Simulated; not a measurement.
# K2Sm2S4, PBE +U: a self-consistent calculation at fixed positions

Program: an electronic-structure code (development build), plane waves with its own PAW datasets. The cell is strained, with displaced atoms. It was generated, and needn't be a real material.

## Input

Lengths are in Å, energies in eV and positions fractional. Keys for the starting density, mixing and convergence are left out.

```yaml
crystal:
  lattice:
    - [6.171827, 3.540391, 0.000235]
    - [-2.065156, 3.55404, -0.008188]
    - [0.011403, -2.37953, 7.273221]
  atoms:
    - { symbol: K, position: [0.964417, 0.994802, 0.006088] }
    - { symbol: K, position: [0.481628, 0.454351, 0.003567] }
    - { symbol: Sm, position: [0.243381, 0.761252, 0.490637], spin: 5.0 }
    - { symbol: Sm, position: [0.748059, 0.215187, 0.485762], spin: 5.0 }
    - { symbol: S, position: [0.108298, 0.365719, 0.698629] }
    - { symbol: S, position: [0.623417, 0.853791, 0.72215] }
    - { symbol: S, position: [0.387638, 0.140763, 0.309738] }
    - { symbol: S, position: [0.865636, 0.654356, 0.293651] }
kpoints:
  mp_grid: { grid: [3, 5, 3], shift: [0.5, 0.0, 0.0] }
magnetization:
  spin_polarized: true
scf:
  occupations: { method: fermi_dirac, width: 0.0247 }
hamiltonian:
  pseudopotentials: { kind: paw }
  xc: pbe
  hubbard:
    sites: [{ species: Sm, l: f, u_eff: 5.8 }]
    projectors: all-electron-ortho-atomic
basis:
  ecutwfc: 420
```

## Result

- Free energy: -23184.5393 eV per cell, -2898.0674 eV per atom (its zero depends on the PAW datasets)
- Energy extrapolated to zero smearing: -23184.5393 eV per cell
- Valence electrons: 74
- k-points at the start of the run: 23
- Spin: collinear
- Total spin moment of the cell: about 10.0 μB

Electrons near each atom are the smooth valence density's integral over a sphere (radii in Å: K 1.40, Sm 1.40, S 1.32). The spheres may overlap, only waves up to 11 Å⁻¹ are summed, and the values aren't ionic charges. The spin moments are the program's own, from other spheres that don't overlap.

| Atom | Electrons | Spin moment, μB |
|---|---|---|
| K 1 | 7.87 | 0.00 |
| K 2 | 7.86 | 0.00 |
| Sm 3 | 13.56 | 5.01 |
| Sm 4 | 13.61 | 4.99 |
| S 5 | 5.37 | -0.06 |
| S 6 | 5.33 | -0.06 |
| S 7 | 5.45 | -0.05 |
| S 8 | 5.45 | -0.04 |

Long-wave Fourier components of the smooth valence density, as its integral over the cell times exp(-iG·r), in electrons:

| h k l | d, Å | Re | Im |
|---|---|---|---|
| 0 0 1 | 7.269 | -18.1 | -2.22 |
| 1 0 0 | 7.022 | 0.06 | 1.79 |
| 1 0 -1 | 5.513 | -1.16 | 0.98 |
| 1 0 1 | 4.688 | -0.10 | 1.58 |
| 0 1 -1 | 3.959 | -2.40 | -0.49 |
| 0 1 0 | 3.951 | 3.41 | -0.94 |
| 0 0 2 | 3.635 | 19.8 | 3.21 |
| 1 -1 0 | 3.519 | -6.85 | 1.09 |
| 2 0 0 | 3.511 | -7.84 | 2.78 |
| 1 1 -1 | 3.506 | -6.85 | 3.55 |
| 1 0 -2 | 3.463 | 1.14 | 0.93 |
| 1 -1 1 | 3.394 | 17.3 | 0.16 |
| 2 0 -1 | 3.382 | 16.8 | 2.55 |
| 1 1 0 | 3.373 | 16.5 | 5.50 |

This state isn't known to be the ground state. An open f shell has many self-consistent states, and a run often ends in a higher one.
